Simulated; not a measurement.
# S4Cs2Fe2, r2SCAN: a self-consistent calculation at fixed positions

Program: an electronic-structure code (development build), plane waves with its own PAW datasets. The cell matches entry 1534325 of the Crystallography Open Database, at 0.965 times its volume per atom.

## Input

Lengths are in Å, energies in eV and positions fractional. Keys for the starting density, mixing and convergence are left out.

```yaml
crystal:
  lattice:
    - [-3.52267256, 5.88923659, 2.67782402]
    - [3.52267256, -5.88923659, 2.67782402]
    - [3.52267256, 5.88923659, -2.67782402]
  atoms:
    - { symbol: S, position: [0.0, 0.244, 0.244], spin: 0.0 }
    - { symbol: S, position: [0.0, 0.756, 0.756], spin: 0.0 }
    - { symbol: Cs, position: [0.329, 0.0, 0.329], spin: 0.0 }
    - { symbol: Cs, position: [0.671, 0.0, 0.671], spin: 0.0 }
    - { symbol: Fe, position: [0.242, 0.242, 0.0], spin: 4.0 }
    - { symbol: Fe, position: [0.758, 0.758, 0.0], spin: -4.0 }
    - { symbol: S, position: [0.651, 0.5, 0.151], spin: 0.0 }
    - { symbol: S, position: [0.349, 0.5, 0.849], spin: 0.0 }
kpoints:
  mp_grid: { grid: [4, 4, 3], shift: [0.0, 0.0, 0.0] }
magnetization:
  spin_polarized: true
scf:
  occupations: { method: tetrahedron }
hamiltonian:
  pseudopotentials: { kind: paw }
  xc: r2scan
basis:
  ecutwfc: 500
```

## Result

- Free energy: -23975.4966 eV per cell, -2996.9371 eV per atom (its zero depends on the PAW datasets)
- Valence electrons: 74
- k-points at the start of the run: 26
- Spin: collinear
- Total spin moment of the cell: about 0.0 μB

Electrons near each atom are the smooth valence density's integral over a sphere (radii in Å: S 1.32, Cs 1.40, Fe 1.40). The spheres may overlap, only waves up to 11 Å⁻¹ are summed, and the values aren't ionic charges. The spin moments are the program's own, from other spheres that don't overlap.

| Atom | Electrons | Spin moment, μB |
|---|---|---|
| S 1 | 5.50 | 0.00 |
| S 2 | 5.50 | 0.00 |
| Cs 3 | 6.69 | 0.00 |
| Cs 4 | 6.69 | 0.00 |
| Fe 5 | 16.01 | 3.12 |
| Fe 6 | 16.01 | -3.12 |
| S 7 | 5.43 | 0.00 |
| S 8 | 5.43 | 0.00 |

Long-wave Fourier components of the smooth valence density, as its integral over the cell times exp(-iG·r), in electrons:

| h k l | d, Å | Re | Im |
|---|---|---|---|
| 0 0 1 | 6.046 | 28.8 | 0.00 |
| 1 -1 0 | 6.046 | 28.8 | 0.00 |
| 1 -1 1 | 5.889 | 28.3 | 0.00 |
| 0 1 -1 | 4.875 | -0.28 | 0.00 |
| 1 0 0 | 4.875 | -0.28 | 0.00 |
| 0 1 0 | 4.264 | 3.44 | 0.00 |
| 1 0 -1 | 4.264 | 3.44 | 0.00 |
| 1 -1 -1 | 3.523 | 32.2 | 0.00 |
| 0 1 -2 | 3.454 | -0.57 | 0.00 |
| 1 0 1 | 3.454 | -0.57 | 0.00 |
| 1 -2 1 | 3.454 | -0.57 | 0.00 |
| 2 -1 0 | 3.454 | -0.57 | 0.00 |
| 1 -1 2 | 3.430 | 25.8 | 0.00 |
| 2 -2 1 | 3.430 | 25.8 | 0.00 |

This state isn't known to be the ground state.
